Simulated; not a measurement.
# TmS2K, r2SCAN: a self-consistent calculation at fixed positions

Program: an electronic-structure code (development build), plane waves with its own PAW datasets. The cell is a known structure type with other elements put in, at an estimated volume. It was generated, and needn't be a real material.

## Input

Lengths are in Å, energies in eV and positions fractional. Keys for the starting density, mixing and convergence are left out.

```yaml
crystal:
  lattice:
    - [4.110112, 0.0, 0.0]
    - [-2.055056, 3.559463, 0.0]
    - [-2.055056, 1.186484, 6.915924]
  atoms:
    - { symbol: Tm, position: [0.0, 0.0, 0.0] }
    - { symbol: S, position: [0.25731, 0.74269, 0.77193] }
    - { symbol: S, position: [0.74269, 0.25731, 0.22807] }
    - { symbol: K, position: [0.5, 0.5, 0.5] }
kpoints:
  mp_grid: { grid: [5, 5, 3], shift: [0.0, 0.0, 0.0] }
magnetization:
  spin_polarized: false
scf:
  occupations: { method: fermi_dirac }
  lower_state_search: "off"
hamiltonian:
  pseudopotentials: { kind: paw }
  xc: r2scan
basis:
  ecutwfc: 500
```

## Result

- Free energy: -16283.4692 eV per cell, -4070.8673 eV per atom (its zero depends on the PAW datasets)
- Energy extrapolated to zero smearing: -16283.2900 eV per cell
- Valence electrons: 44
- k-points at the start of the run: 24
- Spin: not polarised

Electrons near each atom are the smooth valence density's integral over a sphere (radii in Å: Tm 1.40, S 1.32, K 1.40). The spheres may overlap, only waves up to 11 Å⁻¹ are summed, and the values aren't ionic charges.

| Atom | Electrons |
|---|---|
| Tm 1 | 20.67 |
| S 2 | 5.33 |
| S 3 | 5.33 |
| K 4 | 7.91 |

Long-wave Fourier components of the smooth valence density, as its integral over the cell times exp(-iG·r), in electrons:

| h k l | d, Å | Re | Im |
|---|---|---|---|
| 0 0 1 | 6.916 | 14.5 | 0.00 |
| 0 1 0 | 3.508 | 10.9 | 0.00 |
| 1 -1 -1 | 3.508 | 10.9 | 0.00 |
| 1 0 0 | 3.508 | 10.9 | 0.00 |
| 0 0 2 | 3.458 | 16.2 | 0.00 |
| 0 1 1 | 3.367 | 15.8 | 0.00 |
| 1 0 -1 | 3.367 | 15.8 | 0.00 |
| 1 -1 0 | 3.367 | 15.8 | 0.00 |
| 0 1 -1 | 2.935 | 25.5 | 0.00 |
| 1 -1 -2 | 2.935 | 25.5 | 0.00 |
| 1 0 1 | 2.935 | 25.5 | 0.00 |
| 0 1 2 | 2.702 | 9.16 | 0.00 |
| 1 0 -2 | 2.702 | 9.16 | 0.00 |
| 1 -1 1 | 2.702 | 9.16 | 0.00 |

A later search on this cell and these settings reached a state 3.5 meV per atom lower, so the state above isn't the ground state.
